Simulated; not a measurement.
# Pt3V, a composed functional: a self-consistent calculation at fixed positions

Program: an electronic-structure code (development build), plane waves with its own PAW datasets. The cell is a known structure type with other elements put in, then strained and with its atoms displaced. It was generated, and needn't be a real material.

## Input

Lengths are in Å, energies in eV and positions fractional. Keys for the starting density, mixing and convergence are left out.

```yaml
crystal:
  lattice:
    - [0.018253, 3.90006, -0.034158]
    - [3.902361, 0.018253, -0.040597]
    - [2.001706, 1.993989, -3.974947]
  atoms:
    - { symbol: Pt, position: [0.806926, 0.318479, 0.544273] }
    - { symbol: Pt, position: [0.252243, 0.719046, 0.484135] }
    - { symbol: Pt, position: [0.511068, 0.398434, 0.013548] }
    - { symbol: V, position: [0.954552, 0.954298, 0.983774], spin: 2.0 }
kpoints:
  mp_grid: { grid: [5, 5, 5], shift: [0, 0, 0] }
magnetization:
  spin_polarized: true
scf:
  occupations: { method: fermi_dirac }
hamiltonian:
  pseudopotentials: { kind: paw }
  xc:
    exchange: pbe
    correlation: pbe
    exx: { coeff: 0.497, omega: 0.264 }
basis:
  ecutwfc: 420
```

## Result

- Free energy: -40490.9873 eV per cell, -10122.7468 eV per atom (its zero depends on the PAW datasets)
- Energy extrapolated to zero smearing: -40490.9672 eV per cell
- Valence electrons: 67
- k-points at the start of the run: 63
- Spin: collinear
- Total spin moment of the cell: about 1.4 μB

Electrons near each atom are the smooth valence density's integral over a sphere (radii in Å: Pt 1.40, V 1.40). The spheres may overlap, only waves up to 11 Å⁻¹ are summed, and the values aren't ionic charges. The spin moments are the program's own, from other spheres that don't overlap.

| Atom | Electrons | Spin moment, μB |
|---|---|---|
| Pt 1 | 17.89 | -0.24 |
| Pt 2 | 17.62 | -0.22 |
| Pt 3 | 17.56 | -0.22 |
| V 4 | 12.34 | 1.83 |

Long-wave Fourier components of the smooth valence density, as its integral over the cell times exp(-iG·r), in electrons:

| h k l | d, Å | Re | Im |
|---|---|---|---|
| 0 0 1 | 3.937 | -3.11 | 2.20 |
| 0 1 1 | 3.525 | 9.61 | -5.56 |
| 1 0 1 | 3.519 | -12.2 | 7.84 |
| 1 0 0 | 3.470 | 0.56 | 2.69 |
| 0 1 0 | 3.467 | -8.60 | -3.87 |
| 1 1 1 | 2.771 | 0.45 | 15.6 |
| 1 -1 0 | 2.746 | -4.39 | -5.09 |
| 1 1 2 | 2.295 | 21.1 | 2.92 |
| 1 -1 -1 | 2.255 | 27.4 | -4.91 |
| 1 -1 1 | 2.249 | 26.9 | -7.25 |
| 1 1 0 | 2.237 | 24.8 | 3.55 |
| 0 1 2 | 2.199 | -10.3 | 2.32 |
| 1 0 2 | 2.195 | 5.59 | 1.94 |
| 1 0 -1 | 2.160 | -0.99 | 1.02 |

This state isn't known to be the ground state.
